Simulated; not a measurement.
# W4Tl8Cl24H, a composed functional: a self-consistent calculation at fixed positions

Program: an electronic-structure code (development build), plane waves with its own PAW datasets. The cell is a crystal's, with a point defect. It was generated, and needn't be a real material.

## Input

Lengths are in Å, energies in eV and positions fractional. Keys for the starting density, mixing and convergence are left out.

```yaml
crystal:
  lattice:
    - [-4.653203, 0.018886, 4.672755]
    - [4.624975, -9.181841, 4.606754]
    - [4.777572, 9.37221, 4.834895]
  atoms:
    - { symbol: W, position: [0.996253, 0.012409, 0.000612] }
    - { symbol: W, position: [0.010943, 0.501712, 0.503322] }
    - { symbol: W, position: [0.498846, 0.001724, 0.494878] }
    - { symbol: W, position: [0.507097, 0.49948, 0.999601] }
    - { symbol: Tl, position: [0.01191, 0.125487, 0.375736] }
    - { symbol: Tl, position: [0.013425, 0.619046, 0.863389] }
    - { symbol: Tl, position: [0.500769, 0.122279, 0.867707] }
    - { symbol: Tl, position: [0.507065, 0.628233, 0.373507] }
    - { symbol: Tl, position: [0.995619, 0.369999, 0.127938] }
    - { symbol: Tl, position: [0.002972, 0.872718, 0.623953] }
    - { symbol: Tl, position: [0.491625, 0.378749, 0.625978] }
    - { symbol: Tl, position: [0.508526, 0.866998, 0.120823] }
    - { symbol: Cl, position: [0.227903, 0.382587, 0.377259] }
    - { symbol: Cl, position: [0.246588, 0.884295, 0.878909] }
    - { symbol: Cl, position: [0.745316, 0.388695, 0.88766] }
    - { symbol: Cl, position: [0.721346, 0.87373, 0.383613] }
    - { symbol: Cl, position: [0.998816, 0.122751, 0.886614] }
    - { symbol: Cl, position: [0.016636, 0.63015, 0.38113] }
    - { symbol: Cl, position: [0.511526, 0.122927, 0.382714] }
    - { symbol: Cl, position: [0.504174, 0.616373, 0.87423] }
    - { symbol: Cl, position: [0.26208, 0.121616, 0.619239] }
    - { symbol: Cl, position: [0.262786, 0.61836, 0.120074] }
    - { symbol: Cl, position: [0.759618, 0.119139, 0.119525] }
    - { symbol: Cl, position: [0.768113, 0.621543, 0.622212] }
    - { symbol: Cl, position: [0.012274, 0.38468, 0.610779] }
    - { symbol: Cl, position: [0.98727, 0.882662, 0.110703] }
    - { symbol: Cl, position: [0.5056, 0.380695, 0.113859] }
    - { symbol: Cl, position: [0.502011, 0.876266, 0.612003] }
    - { symbol: Cl, position: [0.266373, 0.386303, 0.891703] }
    - { symbol: Cl, position: [0.268344, 0.884618, 0.378017] }
    - { symbol: Cl, position: [0.760102, 0.38572, 0.373486] }
    - { symbol: Cl, position: [0.761454, 0.871384, 0.880968] }
    - { symbol: Cl, position: [0.23629, 0.117365, 0.1148] }
    - { symbol: Cl, position: [0.243131, 0.612768, 0.620293] }
    - { symbol: Cl, position: [0.733881, 0.118488, 0.618859] }
    - { symbol: Cl, position: [0.735517, 0.620881, 0.118695] }
    - { symbol: H, position: [0.983342, 0.253225, 0.77108] }
kpoints:
  mp_grid: { grid: [3, 2, 2], shift: [0.0, 0.5, 0.0] }
magnetization:
  spin_polarized: false
scf:
  occupations: { method: fermi_dirac }
  lower_state_search: "off"
hamiltonian:
  pseudopotentials: { kind: paw }
  xc:
    exchange: { pbe: { weight: 1.0, kappa: 0.573, mu: 0.2285 } }
    correlation: pbesol
basis:
  ecutwfc: 420
```

## Result

- Free energy: -159305.6629 eV per cell, -4305.5585 eV per atom (its zero depends on the PAW datasets)
- Energy extrapolated to zero smearing: -159305.2014 eV per cell
- Valence electrons: 329
- k-points at the start of the run: 6
- Spin: not polarised

Electrons near each atom are the smooth valence density's integral over a sphere (radii in Å: W 1.40, Tl 1.40, Cl 1.28, H 0.66). The spheres may overlap, only waves up to 11 Å⁻¹ are summed, and the values aren't ionic charges.

| Atom | Electrons |
|---|---|
| W 1 | 13.36 |
| W 2 | 13.34 |
| W 3 | 13.34 |
| W 4 | 13.39 |
| Tl 5 | 11.13 |
| Tl 6 | 11.14 |
| Tl 7 | 11.13 |
| Tl 8 | 11.14 |
| Tl 9 | 11.14 |
| Tl 10 | 11.13 |
| Tl 11 | 11.13 |
| Tl 12 | 11.13 |
| Cl 13 | 6.41 |
| Cl 14 | 6.30 |
| Cl 15 | 6.42 |
| Cl 16 | 6.42 |
| Cl 17 | 6.50 |
| Cl 18 | 6.31 |
| Cl 19 | 6.41 |
| Cl 20 | 6.35 |
| Cl 21 | 6.34 |
| Cl 22 | 6.34 |
| Cl 23 | 6.41 |
| Cl 24 | 6.35 |
| Cl 25 | 6.50 |
| Cl 26 | 6.37 |
| Cl 27 | 6.42 |
| Cl 28 | 6.36 |
| Cl 29 | 6.41 |
| Cl 30 | 6.40 |
| Cl 31 | 6.30 |
| Cl 32 | 6.30 |
| Cl 33 | 6.41 |
| Cl 34 | 6.42 |
| Cl 35 | 6.35 |
| Cl 36 | 6.38 |
| H 37 | 0.51 |

Long-wave Fourier components of the smooth valence density, as its integral over the cell times exp(-iG·r), in electrons:

| h k l | d, Å | Re | Im |
|---|---|---|---|
| 0 0 1 | 10.970 | 0.01 | 1.25 |
| 0 1 0 | 10.675 | -1.65 | -0.50 |
| 0 1 -1 | 9.274 | -0.21 | -0.97 |
| 0 1 1 | 6.660 | -0.29 | -3.06 |
| 1 0 0 | 6.594 | -0.24 | -0.80 |
| 0 1 -2 | 5.671 | 2.31 | -2.16 |
| 1 0 1 | 5.668 | 1.84 | 4.58 |
| 1 0 -1 | 5.635 | -1.79 | 2.24 |
| 1 -1 0 | 5.610 | 0.69 | 4.85 |
| 1 1 0 | 5.610 | -2.09 | -2.06 |
| 0 2 -1 | 5.547 | -1.05 | -1.98 |
| 0 0 2 | 5.485 | 53.9 | 0.43 |
| 1 -1 1 | 5.389 | 55.1 | 0.38 |
| 1 1 -1 | 5.360 | 58.1 | -2.40 |

This state isn't known to be the ground state.
